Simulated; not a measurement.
# Ta2Ga6, PBE with spin-orbit coupling: a self-consistent calculation at fixed positions

Program: an electronic-structure code (development build), plane waves with its own PAW datasets. The cell is strained, with displaced atoms. It was generated, and needn't be a real material.

## Input

Lengths are in Å, energies in eV and positions fractional. Keys for the starting density, mixing and convergence are left out.

```yaml
crystal:
  lattice:
    - [-1.92087, 1.84462, 4.382214]
    - [3.803162, -0.04412, 0.002417]
    - [1.832629, 5.585998, -4.443437]
  atoms:
    - { symbol: Ta, position: [0.990691, 0.995447, 0.995214] }
    - { symbol: Ta, position: [0.502471, 0.01739, 0.486664] }
    - { symbol: Ga, position: [0.125967, 0.272037, 0.62152] }
    - { symbol: Ga, position: [0.615082, 0.252119, 0.109989] }
    - { symbol: Ga, position: [0.385929, 0.741195, 0.874954] }
    - { symbol: Ga, position: [0.873228, 0.753832, 0.364885] }
    - { symbol: Ga, position: [0.227259, 0.4893, 0.23332] }
    - { symbol: Ga, position: [0.753721, 0.494506, 0.755793] }
kpoints:
  mp_grid: { grid: [4, 5, 3], shift: [0.5, 0.0, 0.0] }
magnetization:
  noncollinear: true
  spin_orbit: true
scf:
  occupations: { method: fermi_dirac }
hamiltonian:
  pseudopotentials: { kind: paw_fr }
  xc: pbe
basis:
  ecutwfc: 420
```

## Result

- Free energy: -42609.1618 eV per cell, -5326.1452 eV per atom (its zero depends on the PAW datasets)
- Energy extrapolated to zero smearing: -42609.1296 eV per cell
- Valence electrons: 104
- k-points at the start of the run: 30
- Spin: spinor wavefunctions, with every site's spin moment under 0.01 μB

Electrons near each atom are the smooth valence density's integral over a sphere (radii in Å: Ta 1.40, Ga 1.40). The spheres may overlap, only waves up to 11 Å⁻¹ are summed, and the values aren't ionic charges.

| Atom | Electrons |
|---|---|
| Ta 1 | 11.37 |
| Ta 2 | 11.17 |
| Ga 3 | 12.19 |
| Ga 4 | 12.31 |
| Ga 5 | 12.28 |
| Ga 6 | 12.23 |
| Ga 7 | 12.36 |
| Ga 8 | 12.33 |

Long-wave Fourier components of the smooth valence density, as its integral over the cell times exp(-iG·r), in electrons:

| h k l | d, Å | Re | Im |
|---|---|---|---|
| 0 0 1 | 6.883 | 2.84 | -0.42 |
| 1 0 0 | 4.567 | 0.70 | 0.92 |
| 1 0 -1 | 4.398 | -3.01 | 1.84 |
| 0 1 0 | 3.491 | -5.92 | -1.55 |
| 1 -1 -1 | 3.489 | -1.70 | 0.57 |
| 0 0 2 | 3.442 | -3.05 | 0.52 |
| 1 0 1 | 3.402 | -5.62 | -0.67 |
| 1 -1 0 | 3.349 | -0.52 | 0.88 |
| 0 1 1 | 3.290 | -0.43 | -0.98 |
| 1 0 -2 | 3.200 | 0.46 | 1.55 |
| 0 1 -1 | 2.963 | -1.33 | 2.45 |
| 1 -1 -2 | 2.919 | -2.39 | -1.14 |
| 1 -1 1 | 2.689 | -5.58 | -0.45 |
| 0 1 2 | 2.626 | -5.97 | 0.78 |

This state isn't known to be the ground state.
